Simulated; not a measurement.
# Gd2Ru4, a composed functional: a self-consistent calculation at fixed positions

Program: an electronic-structure code (development build), plane waves with its own PAW datasets. The cell is a known structure type with other elements put in, then strained and with its atoms displaced. It was generated, and needn't be a real material.

## Input

Lengths are in Å, energies in eV and positions fractional. Keys for the starting density, mixing and convergence are left out.

```yaml
crystal:
  lattice:
    - [0.02545, 3.890964, 3.635765]
    - [3.544126, 0.008768, 3.652447]
    - [3.593611, 3.95713, -0.040716]
  atoms:
    - { symbol: Gd, position: [0.003945, 0.966473, 0.985883], spin: 7.0 }
    - { symbol: Gd, position: [0.263819, 0.283135, 0.245434], spin: 7.0 }
    - { symbol: Ru, position: [0.652888, 0.594929, 0.610861], spin: 2.0 }
    - { symbol: Ru, position: [0.083021, 0.613313, 0.634079], spin: 2.0 }
    - { symbol: Ru, position: [0.603512, 0.631051, 0.180283], spin: 2.0 }
    - { symbol: Ru, position: [0.583294, 0.132328, 0.666892], spin: 2.0 }
kpoints:
  mp_grid: { grid: [3, 3, 3], shift: [0, 0, 0] }
magnetization:
  spin_polarized: true
scf:
  occupations: { method: fermi_dirac, width: 0.0668 }
hamiltonian:
  pseudopotentials: { kind: paw }
  xc: { exchange: pbe, correlation: pbe, exx: { coeff: 0.102 } }
basis:
  ecutwfc: 420
```

## Result

The hybrid ran on the mesh above. Its free energy and density were then corrected to a 4×4×4 mesh, by adding the change that a PBE run showed between the two meshes.

- Free energy: -42181.7580 eV per cell, -7030.2930 eV per atom (its zero depends on the PAW datasets)
- Valence electrons: 100
- k-points at the start of the run: 14
- Spin: collinear
- Total spin moment of the cell: about 13.1 μB

Electrons near each atom are the smooth valence density's integral over a sphere (radii in Å: Gd 1.40, Ru 1.40). The spheres may overlap, only waves up to 11 Å⁻¹ are summed, and the values aren't ionic charges. The spin moments are the program's own, from other spheres that don't overlap.

| Atom | Electrons | Spin moment, μB |
|---|---|---|
| Gd 1 | 15.95 | 7.03 |
| Gd 2 | 16.01 | 7.00 |
| Ru 3 | 15.61 | -0.27 |
| Ru 4 | 15.49 | -0.37 |
| Ru 5 | 15.48 | -0.22 |
| Ru 6 | 15.41 | -0.32 |

Long-wave Fourier components of the smooth valence density, as its integral over the cell times exp(-iG·r), in electrons:

| h k l | d, Å | Re | Im |
|---|---|---|---|
| 0 0 1 | 4.336 | -4.96 | 4.52 |
| 1 1 1 | 4.275 | -1.63 | 0.62 |
| 0 1 0 | 4.260 | -9.32 | 4.63 |
| 1 0 0 | 4.238 | -4.72 | 3.97 |
| 1 0 1 | 3.919 | -0.98 | 1.08 |
| 1 1 0 | 3.664 | -4.63 | 4.93 |
| 0 1 1 | 3.556 | 10.5 | 4.73 |
| 0 1 -1 | 2.697 | 18.9 | -3.63 |
| 1 1 2 | 2.660 | 18.6 | 3.61 |
| 2 1 1 | 2.656 | 18.6 | -3.94 |
| 1 -1 0 | 2.607 | 17.6 | -6.72 |
| 1 0 -1 | 2.560 | 17.5 | -6.52 |
| 1 2 1 | 2.543 | 15.0 | -0.98 |
| 1 0 2 | 2.351 | 22.7 | 13.9 |

This state isn't known to be the ground state.
